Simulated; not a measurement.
# NiCoCr, PBE: a self-consistent calculation at fixed positions

Program: an electronic-structure code (development build), plane waves with its own PAW datasets. The cell is a known structure type with other elements put in, at an estimated volume, with no exact symmetry. It was generated, and needn't be a real material.

## Input

Lengths are in Å, energies in eV and positions fractional. Keys for the starting density, mixing and convergence are left out.

```yaml
crystal:
  lattice:
    - [2.52244267, 0.03359798, 0.07849286]
    - [-1.26171462, 2.20543519, -0.04688201]
    - [-0.18528979, -0.11988798, 6.20393402]
  atoms:
    - { symbol: Ni, position: [0.961182071, 0.963540062, 0.007557753], spin: 1.3, spin_axis: [-0.6508, -0.28749, -0.70272] }
    - { symbol: Co, position: [0.326852661, 0.687366623, 0.335715725], spin: 1.95, spin_axis: [0.70585, 0.67401, -0.21792] }
    - { symbol: Cr, position: [0.704257704, 0.335614885, 0.671999695], spin: 1.95, spin_axis: [-0.05504, -0.38653, 0.92063] }
kpoints:
  mp_grid: { grid: [8, 8, 3], shift: [0.0, 0.5, 0.0] }
magnetization:
  noncollinear: true
  spin_orbit: false
scf:
  occupations: { method: fermi_dirac }
hamiltonian:
  pseudopotentials: { kind: paw }
  xc: pbe
basis:
  ecutwfc: 420
```

## Result

The moments were held by a constraint that the input above leaves out: spin_locking {"lock_directions": true}.

- Free energy: -14343.2329 eV per cell, -4781.0776 eV per atom (its zero depends on the PAW datasets)
- Energy extrapolated to zero smearing: -14343.1528 eV per cell
- Valence electrons: 49
- k-points at the start of the run: 192
- Spin: spinor wavefunctions
- Total spin moment of the cell: about (0.8, 0.7, -0.1) μB

Electrons near each atom are the smooth valence density's integral over a sphere (radii in Å: Ni 1.38, Co 1.39, Cr 1.40). The spheres may overlap, only waves up to 11 Å⁻¹ are summed, and the values aren't ionic charges. The spin moments are the program's own, under a smooth weight round each atom that overlaps its neighbours', so an atom can show some of a neighbour's spin and they needn't add up to the total.

| Atom | Electrons | Spin moment (x, y, z), μB |
|---|---|---|
| Ni 1 | 17.91 | 0.00, 0.00, 0.00 |
| Co 2 | 16.91 | 0.78, 0.74, -0.24 |
| Cr 3 | 13.80 | -0.01, -0.05, 0.11 |

Long-wave Fourier components of the smooth valence density, as its integral over the cell times exp(-iG·r), in electrons:

| h k l | d, Å | Re | Im |
|---|---|---|---|
| 0 0 1 | 6.206 | 2.72 | -3.17 |
| 0 0 2 | 3.103 | 2.37 | 2.00 |
| 0 1 0 | 2.221 | 3.32 | 5.91 |
| 1 0 0 | 2.207 | 4.10 | 0.52 |
| 1 -1 0 | 2.182 | -0.22 | 2.78 |
| 0 1 -1 | 2.107 | 0.99 | 0.88 |
| 1 0 -1 | 2.086 | 26.9 | 2.27 |
| 0 1 1 | 2.077 | 27.1 | 0.20 |
| 1 0 1 | 2.073 | 0.59 | 5.73 |
| 0 0 3 | 2.069 | 27.2 | -2.65 |
| 1 -1 1 | 2.067 | 26.9 | -0.54 |
| 1 -1 -1 | 2.051 | 5.23 | -2.20 |
| 0 1 -2 | 1.826 | 23.7 | 2.50 |
| 1 0 -2 | 1.807 | 0.42 | 5.85 |
